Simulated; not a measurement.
# Pb4Te2O10, a composed functional: a self-consistent calculation at fixed positions

Program: an electronic-structure code (development build), plane waves with its own PAW datasets. The cell matches entry 9015570 of the Crystallography Open Database, at 1.013 times its volume per atom.

## Input

Lengths are in Å, energies in eV and positions fractional. Keys for the starting density, mixing and convergence are left out.

```yaml
crystal:
  lattice:
    - [-3.91082939, 2.86935224, 5.47094112]
    - [3.65678461, -2.86935224, 5.47094112]
    - [3.91082939, 2.86935224, -5.47094112]
  atoms:
    - { symbol: Pb, position: [0.34399, 0.68034, 0.34615] }
    - { symbol: Pb, position: [0.66581, 0.81966, 0.16365] }
    - { symbol: Pb, position: [0.65601, 0.31966, 0.65385] }
    - { symbol: Pb, position: [0.33419, 0.18034, 0.83635] }
    - { symbol: Te, position: [0.0, 0.0, 0.0] }
    - { symbol: Te, position: [0.0, 0.5, 0.5] }
    - { symbol: O, position: [0.239, 0.0143, 0.3699] }
    - { symbol: O, position: [0.3556, 0.4857, 0.7247] }
    - { symbol: O, position: [0.761, 0.9857, 0.6301] }
    - { symbol: O, position: [0.6444, 0.5143, 0.2753] }
    - { symbol: O, position: [0.7227, 0.8026, 0.8507] }
    - { symbol: O, position: [0.0481, 0.6974, 0.4201] }
    - { symbol: O, position: [0.2773, 0.1974, 0.1493] }
    - { symbol: O, position: [0.9519, 0.3026, 0.5799] }
    - { symbol: O, position: [0.1256, 0.75, 0.8756] }
    - { symbol: O, position: [0.8744, 0.25, 0.1244] }
kpoints:
  mp_grid: { grid: [4, 3, 4], shift: [0.5, 0.0, 0.5] }
magnetization:
  spin_polarized: false
scf:
  occupations: { method: fermi_dirac }
  lower_state_search: "off"
hamiltonian:
  pseudopotentials: { kind: paw }
  xc:
    exchange: { pbe: { weight: 1.0, kappa: 0.925, mu: 0.1052 } }
    correlation: pbesol
basis:
  ecutwfc: 420
```

## Result

- Free energy: -66246.5954 eV per cell, -4140.4122 eV per atom (its zero depends on the PAW datasets)
- Energy extrapolated to zero smearing: -66246.5954 eV per cell
- Valence electrons: 148
- k-points at the start of the run: 24
- Spin: not polarised

Electrons near each atom are the smooth valence density's integral over a sphere (radii in Å: Pb 1.40, Te 1.40, O 0.95). The spheres may overlap, only waves up to 11 Å⁻¹ are summed, and the values aren't ionic charges.

| Atom | Electrons |
|---|---|
| Pb 1 | 11.84 |
| Pb 2 | 11.84 |
| Pb 3 | 11.84 |
| Pb 4 | 11.84 |
| Te 5 | 15.21 |
| Te 6 | 15.21 |
| O 7 | 5.68 |
| O 8 | 5.68 |
| O 9 | 5.68 |
| O 10 | 5.68 |
| O 11 | 5.67 |
| O 12 | 5.67 |
| O 13 | 5.67 |
| O 14 | 5.67 |
| O 15 | 5.70 |
| O 16 | 5.70 |

Long-wave Fourier components of the smooth valence density, as the integral over the cell of the density times exp(-iG·r), in electrons:

| h k l | d, Å | Re | Im |
|---|---|---|---|
| 1 1 -1 | 5.471 | 23.9 | 0.00 |
| 0 1 -1 | 5.082 | 12.6 | 0.00 |
| 1 0 0 | 5.082 | 12.6 | 0.00 |
| 0 0 1 | 4.572 | -5.53 | 0.00 |
| 1 -1 0 | 4.572 | 5.53 | 0.00 |
| 1 -1 -1 | 3.783 | 27.0 | 0.00 |
| 1 1 -2 | 3.533 | 2.88 | 0.00 |
| 2 0 -1 | 3.533 | -2.88 | 0.00 |
| 0 2 -1 | 3.484 | -1.92 | 0.00 |
| 1 1 0 | 3.484 | 1.92 | 0.00 |
| 2 0 -2 | 3.146 | 38.9 | 0.00 |
| 0 2 0 | 3.078 | -6.30 | 0.00 |
| 1 2 -2 | 3.078 | 39.2 | 0.00 |
| 2 1 -1 | 3.078 | 39.2 | 0.00 |

This state isn't known to be the ground state.
